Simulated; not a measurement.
# Cr2, PBE with spin-orbit coupling: a self-consistent calculation at fixed positions

Program: an electronic-structure code (development build), plane waves with its own PAW datasets. The cell matches entry 9008493 of the Crystallography Open Database, at 0.995 times its volume per atom.

## Input

Lengths are in Å, energies in eV and positions fractional. Keys for the starting density, mixing and convergence are left out.

```yaml
crystal:
  lattice:
    - [1.358503, 2.352994, 0.0]
    - [-1.358503, 2.352994, 0.0]
    - [0.0, 0.0, 4.418876]
  atoms:
    - { symbol: Cr, position: [0.33333, 0.33334, 0.25], spin: 3, spin_axis: [0.02196, -0.63138, -0.77516] }
    - { symbol: Cr, position: [0.66666, 0.66667, 0.75], spin: 3, spin_axis: [0.02196, -0.63138, -0.77516] }
kpoints:
  mp_grid: { grid: [8, 8, 4], shift: [0.0, 0.0, 0.5] }
magnetization:
  noncollinear: true
  spin_orbit: true
scf:
  occupations: { method: methfessel_paxton, width: 0.29 }
hamiltonian:
  pseudopotentials: { kind: paw_fr }
  xc: pbe
basis:
  ecutwfc: 420
```

## Result

- Free energy: -6754.3633 eV per cell, -3377.1817 eV per atom (its zero depends on the PAW datasets)
- Energy extrapolated to zero smearing: -6754.3660 eV per cell
- Valence electrons: 28
- k-points at the start of the run: 128
- Spin: spinor wavefunctions
- Total spin moment of the cell: about (0.1, -2.0, -0.2) μB

Electrons near each atom are the smooth valence density's integral over a sphere (radii in Å: Cr 1.40). The spheres may overlap, only waves up to 11 Å⁻¹ are summed, and the values aren't ionic charges. The spin moments are the program's own, under a smooth weight round each atom that overlaps its neighbours', so an atom can show some of a neighbour's spin and they needn't add up to the total.

| Atom | Electrons | Spin moment (x, y, z), μB |
|---|---|---|
| Cr 1 | 13.41 | 0.03, -0.87, -0.08 |
| Cr 2 | 13.41 | 0.03, -0.87, -0.08 |

Long-wave Fourier components of the smooth valence density, as its integral over the cell times exp(-iG·r), in electrons:

| h k l | d, Å | Re | Im |
|---|---|---|---|
| 0 1 0 | 2.353 | -7.71 | 0.00 |
| 1 0 0 | 2.353 | -7.71 | 0.00 |
| 1 1 0 | 2.353 | -7.71 | 0.00 |
| 0 0 2 | 2.209 | -14.5 | 0.00 |
| 0 1 1 | 2.077 | -11.8 | 0.00 |
| 0 1 -1 | 2.077 | 11.8 | 0.00 |
| 1 0 1 | 2.077 | -11.8 | 0.00 |
| 1 0 -1 | 2.077 | 11.8 | 0.00 |
| 1 1 1 | 2.077 | 11.8 | 0.00 |
| 1 1 -1 | 2.077 | -11.8 | 0.00 |
| 0 1 2 | 1.611 | 5.02 | 0.00 |
| 0 1 -2 | 1.611 | 5.02 | 0.00 |
| 1 0 2 | 1.611 | 5.02 | 0.00 |
| 1 0 -2 | 1.611 | 5.02 | 0.00 |

A later search on this cell and these settings reached a state 1.5 meV per atom lower, so the state above isn't the ground state.
